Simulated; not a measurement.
# Ho4H8, r2SCAN: a self-consistent calculation at fixed positions

Program: an electronic-structure code (development build), plane waves with its own PAW datasets. The cell is a known structure type with other elements put in, at an estimated volume. It was generated, and needn't be a real material.

## Input

Lengths are in Å, energies in eV and positions fractional. Keys for the starting density, mixing and convergence are left out.

```yaml
crystal:
  lattice:
    - [3.34478511, 6.68957023, 3.34478511]
    - [3.34478511, 0.0, 3.34478511]
    - [-3.34478511, 0.0, 3.34478511]
  atoms:
    - { symbol: Ho, position: [0.0, 0.0, 0.0], spin: 4.0 }
    - { symbol: Ho, position: [0.5, 0.0, 0.5], spin: 4.0 }
    - { symbol: Ho, position: [0.25, 0.25, 0.0], spin: -4.0 }
    - { symbol: Ho, position: [0.75, 0.25, 0.5], spin: -4.0 }
    - { symbol: H, position: [0.125, 0.625, 0.5] }
    - { symbol: H, position: [0.625, 0.625, 0.0] }
    - { symbol: H, position: [0.375, 0.625, 0.75] }
    - { symbol: H, position: [0.875, 0.625, 0.25] }
    - { symbol: H, position: [0.375, 0.625, 0.25] }
    - { symbol: H, position: [0.875, 0.625, 0.75] }
    - { symbol: H, position: [0.125, 0.125, 0.5] }
    - { symbol: H, position: [0.625, 0.125, 0.0] }
kpoints:
  mp_grid: { grid: [3, 5, 4], shift: [0.0, 0.0, 0.0] }
magnetization:
  spin_polarized: true
scf:
  occupations: { method: methfessel_paxton, width: 0.1599 }
hamiltonian:
  pseudopotentials: { kind: paw }
  xc: r2scan
basis:
  ecutwfc: 500
```

## Result

- Free energy: -45450.7264 eV per cell, -3787.5605 eV per atom (its zero depends on the PAW datasets)
- Energy extrapolated to zero smearing: -45450.7367 eV per cell
- Valence electrons: 92
- k-points at the start of the run: 31 (the crystal's symmetry wasn't imposed)
- Spin: collinear
- Total spin moment of the cell: about 0.0 μB

Electrons near each atom are the smooth valence density's integral over a sphere (radii in Å: Ho 1.40, H 0.66). The spheres may overlap, only waves up to 11 Å⁻¹ are summed, and the values aren't ionic charges. The spin moments are the program's own, from other spheres that don't overlap.

| Atom | Electrons | Spin moment, μB |
|---|---|---|
| Ho 1 | 19.03 | 3.19 |
| Ho 2 | 19.03 | 3.19 |
| Ho 3 | 19.03 | -3.19 |
| Ho 4 | 19.03 | -3.19 |
| H 5 | 0.57 | 0.00 |
| H 6 | 0.57 | 0.00 |
| H 7 | 0.57 | 0.00 |
| H 8 | 0.57 | 0.00 |
| H 9 | 0.57 | 0.00 |
| H 10 | 0.57 | 0.00 |
| H 11 | 0.57 | 0.00 |
| H 12 | 0.57 | 0.00 |

Long-wave Fourier components of the smooth valence density, as the integral over the cell of the density times exp(-iG·r), in electrons:

| h k l | d, Å | Re | Im |
|---|---|---|---|
| 0 1 0 | 3.862 | 28.8 | -28.8 |
| 1 0 1 | 3.862 | 28.8 | -28.8 |
| 2 1 0 | 3.862 | 28.8 | 28.8 |
| 1 0 -1 | 3.862 | 28.8 | -28.8 |
| 3 1 1 | 2.365 | 45.2 | 0.00 |
| 3 1 -1 | 2.365 | 45.2 | 0.00 |
| 1 -1 1 | 2.365 | 45.2 | 0.00 |
| 1 -1 -1 | 2.365 | 45.2 | 0.00 |
| 0 0 2 | 2.365 | 45.2 | 0.00 |
| 2 2 0 | 2.365 | 45.2 | 0.00 |
| 2 -1 0 | 2.017 | 20.4 | -20.4 |
| 3 0 1 | 2.017 | 20.4 | 20.4 |
| 3 0 -1 | 2.017 | 20.4 | 20.4 |
| 4 1 0 | 2.017 | 20.4 | -20.4 |

This state isn't known to be the ground state. An open f shell has many self-consistent states, and a run often ends in a higher one.
